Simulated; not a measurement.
# Pb2S2CoPt3, a composed functional: a self-consistent calculation at fixed positions

Program: an electronic-structure code (development build), plane waves with its own PAW datasets. The cell is a stack of two films. It was generated, and needn't be a real material.

## Input

Lengths are in Å, energies in eV and positions fractional. Keys for the starting density, mixing and convergence are left out.

```yaml
crystal:
  lattice:
    - [4.112099, 0.020849, -0.001857]
    - [1.093266, 3.808747, 0.014286]
    - [-0.00532, 0.045502, 11.715179]
  atoms:
    - { symbol: Pb, position: [0.496987, 0.379926, 0.074883] }
    - { symbol: Pb, position: [0.802959, 0.658397, 0.368686] }
    - { symbol: S, position: [0.151768, 0.023258, 0.214952] }
    - { symbol: S, position: [0.464651, 0.329136, 0.521237] }
    - { symbol: Co, position: [0.377975, 0.367574, 0.890846] }
    - { symbol: Pt, position: [0.361584, 0.850821, 0.733572] }
    - { symbol: Pt, position: [0.850383, 0.83625, 0.887631] }
    - { symbol: Pt, position: [0.87185, 0.342879, 0.717551] }
kpoints:
  mp_grid: { grid: [5, 5, 2], shift: [0.0, 0.5, 0.5] }
magnetization:
  spin_polarized: true
scf:
  occupations: { method: gaussian, width: 0.0842 }
hamiltonian:
  pseudopotentials: { kind: paw }
  xc:
    exchange: { pbe: { weight: 1.0, kappa: 0.686, mu: 0.2609 } }
    correlation: pbe
basis:
  ecutwfc: 420
```

## Result

- Free energy: -68632.0799 eV per cell, -8579.0100 eV per atom (its zero depends on the PAW datasets)
- Energy extrapolated to zero smearing: -68632.0630 eV per cell
- Valence electrons: 111
- k-points at the start of the run: 25
- Spin: collinear
- Total spin moment of the cell: about 1.9 μB

Electrons near each atom are the smooth valence density's integral over a sphere (radii in Å: Pb 1.40, S 1.32, Co 1.39, Pt 1.40). The spheres may overlap, only waves up to 11 Å⁻¹ are summed, and the values aren't ionic charges. The spin moments are the program's own, from other spheres that don't overlap.

| Atom | Electrons | Spin moment, μB |
|---|---|---|
| Pb 1 | 12.08 | -0.01 |
| Pb 2 | 11.81 | 0.00 |
| S 3 | 5.18 | 0.01 |
| S 4 | 5.06 | 0.02 |
| Co 5 | 16.92 | 1.51 |
| Pt 6 | 17.06 | 0.06 |
| Pt 7 | 16.96 | 0.27 |
| Pt 8 | 16.99 | 0.02 |

Long-wave Fourier components of the smooth valence density, as its integral over the cell times exp(-iG·r), in electrons:

| h k l | d, Å | Re | Im |
|---|---|---|---|
| 0 0 1 | 11.715 | 19.2 | 35.5 |
| 0 0 2 | 5.857 | -17.8 | 20.0 |
| 1 0 0 | 3.947 | -9.47 | 5.12 |
| 0 0 3 | 3.905 | 1.13 | -10.1 |
| 0 1 0 | 3.803 | -11.9 | -1.83 |
| 1 0 -1 | 3.744 | -12.5 | -4.72 |
| 1 0 1 | 3.737 | -5.63 | -7.63 |
| 0 1 1 | 3.626 | 0.47 | -4.20 |
| 0 1 -1 | 3.609 | -3.88 | -7.92 |
| 1 0 -2 | 3.278 | -2.42 | -3.43 |
| 1 0 2 | 3.268 | -18.1 | 6.58 |
| 1 1 0 | 3.229 | 0.53 | 5.08 |
| 0 1 2 | 3.201 | -22.7 | -8.52 |
| 0 1 -2 | 3.179 | 5.31 | -4.25 |

This state isn't known to be the ground state.
